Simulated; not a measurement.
# ThAs, a composed functional: a self-consistent calculation at fixed positions

Program: an electronic-structure code (development build), plane waves with its own PAW datasets. The cell is a known structure type with other elements put in, then strained and with its atoms displaced. It was generated, and needn't be a real material.

## Input

Lengths are in Å, energies in eV and positions fractional. Keys for the starting density, mixing and convergence are left out.

```yaml
crystal:
  lattice:
    - [0.014672, 3.149887, 3.036377]
    - [2.954886, 0.09437, 2.956679]
    - [3.017647, 3.13295, 0.031609]
  atoms:
    - { symbol: Th, position: [0.01423, 0.868219, 0.095662] }
    - { symbol: As, position: [0.496588, 0.495783, 0.483775] }
kpoints:
  mp_grid: { grid: [3, 3, 3], shift: [0, 0, 0] }
magnetization:
  spin_polarized: false
scf:
  occupations: { method: methfessel_paxton, width: 0.0401 }
hamiltonian:
  pseudopotentials: { kind: paw }
  xc: { preset: r2scan0, exx: 0.057 }
basis:
  ecutwfc: 500
```

## Result

The hybrid ran on the mesh above. Its free energy and density were then corrected to a 5×5×5 mesh, by adding the change that an r2SCAN run showed between the two meshes.

- Free energy: -18110.5010 eV per cell, -9055.2505 eV per atom (its zero depends on the PAW datasets)
- Valence electrons: 27
- k-points at the start of the run: 14
- Spin: not polarised

Electrons near each atom are the smooth valence density's integral over a sphere (radii in Å: Th 1.40, As 1.40). The spheres may overlap, only waves up to 11 Å⁻¹ are summed, and the values aren't ionic charges.

| Atom | Electrons |
|---|---|
| Th 1 | 8.55 |
| As 2 | 14.46 |

Long-wave Fourier components of the smooth valence density, as its integral over the cell times exp(-iG·r), in electrons:

| h k l | d, Å | Re | Im |
|---|---|---|---|
| 1 1 1 | 3.534 | -6.10 | -0.99 |
| 1 0 0 | 3.514 | -6.20 | -0.69 |
| 0 0 1 | 3.489 | -6.99 | -3.99 |
| 0 1 0 | 3.393 | -7.76 | 3.25 |
| 1 0 1 | 3.092 | 13.4 | -1.28 |
| 1 1 0 | 2.979 | 12.8 | 2.95 |
| 0 1 1 | 2.978 | 13.6 | 2.12 |
| 2 1 1 | 2.186 | 9.14 | 1.38 |
| 1 1 2 | 2.173 | 8.86 | 1.26 |
| 1 0 -1 | 2.124 | 8.76 | 0.06 |
| 1 -1 0 | 2.118 | 8.38 | -1.11 |
| 0 1 -1 | 2.107 | 7.69 | 0.73 |
| 1 2 1 | 2.089 | 8.06 | 2.35 |
| 2 1 2 | 1.882 | -5.68 | -2.14 |

This state isn't known to be the ground state.
